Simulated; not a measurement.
# BH2, PBE: a self-consistent calculation at fixed positions

Program: an electronic-structure code (development build), plane waves with its own PAW datasets. The system is an isolated atom, molecule or cluster in a periodic box.

## Input

Lengths are in Å, energies in eV and positions fractional. Keys for the starting density, mixing and convergence are left out.

```yaml
crystal:
  lattice:
    - [9.247882, 0.0, 0.0]
    - [0.0, 10.493405, 0.0]
    - [0.0, 0.0, 9.552745]
  atoms:
    - { symbol: B, position: [0.529022477, 0.519018991, 0.536629801] }
    - { symbol: H, position: [0.470977523, 0.415074484, 0.544053087] }
    - { symbol: H, position: [0.509693958, 0.584925516, 0.455946913] }
kpoints:
  mp_grid: { grid: [1, 1, 1], shift: [0.0, 0.0, 0.0] }
magnetization:
  spin_polarized: true
scf:
  occupations: { method: fermi_dirac }
hamiltonian:
  pseudopotentials: { kind: paw }
  xc: pbe
basis:
  ecutwfc: 420
```

## Result

- Free energy: -183.9750 eV per cell, -61.3250 eV per atom (its zero depends on the PAW datasets)
- Energy extrapolated to zero smearing: -183.9747 eV per cell
- Valence electrons: 5
- k-points at the start of the run: 1
- Spin: collinear
- Total spin moment of the cell: about 1.0 μB

Electrons near each atom are the smooth valence density's integral over a sphere (radii in Å: B 1.15, H 0.66). The spheres may overlap, only waves up to 11 Å⁻¹ are summed, and the values aren't ionic charges. The spin moments are the program's own, from other spheres that don't overlap.

| Atom | Electrons | Spin moment, μB |
|---|---|---|
| B 1 | 2.86 | 0.07 |
| H 2 | 0.77 | 0.01 |
| H 3 | 0.91 | 0.01 |

Long-wave Fourier components of the smooth valence density, as its integral over the cell times exp(-iG·r), in electrons:

| h k l | d, Å | Re | Im |
|---|---|---|---|
| 0 1 0 | 10.493 | -4.42 | 0.33 |
| 0 0 1 | 9.553 | -4.50 | 0.67 |
| 1 0 0 | 9.248 | -4.58 | 0.41 |
| 0 1 1 | 7.064 | 4.18 | -0.91 |
| 0 1 -1 | 7.064 | 3.78 | 0.31 |
| 1 1 0 | 6.938 | 3.84 | -0.68 |
| 1 -1 0 | 6.938 | 4.28 | -0.08 |
| 1 0 1 | 6.644 | 4.01 | -0.92 |
| 1 0 -1 | 6.644 | 4.27 | 0.23 |
| 1 1 1 | 5.614 | -3.55 | 1.07 |
| 1 1 -1 | 5.614 | -3.39 | 0.10 |
| 1 -1 1 | 5.614 | -3.54 | 0.61 |
| 1 -1 -1 | 5.614 | -4.18 | -0.52 |
| 0 2 0 | 5.247 | 3.01 | -0.52 |

This state isn't known to be the ground state.
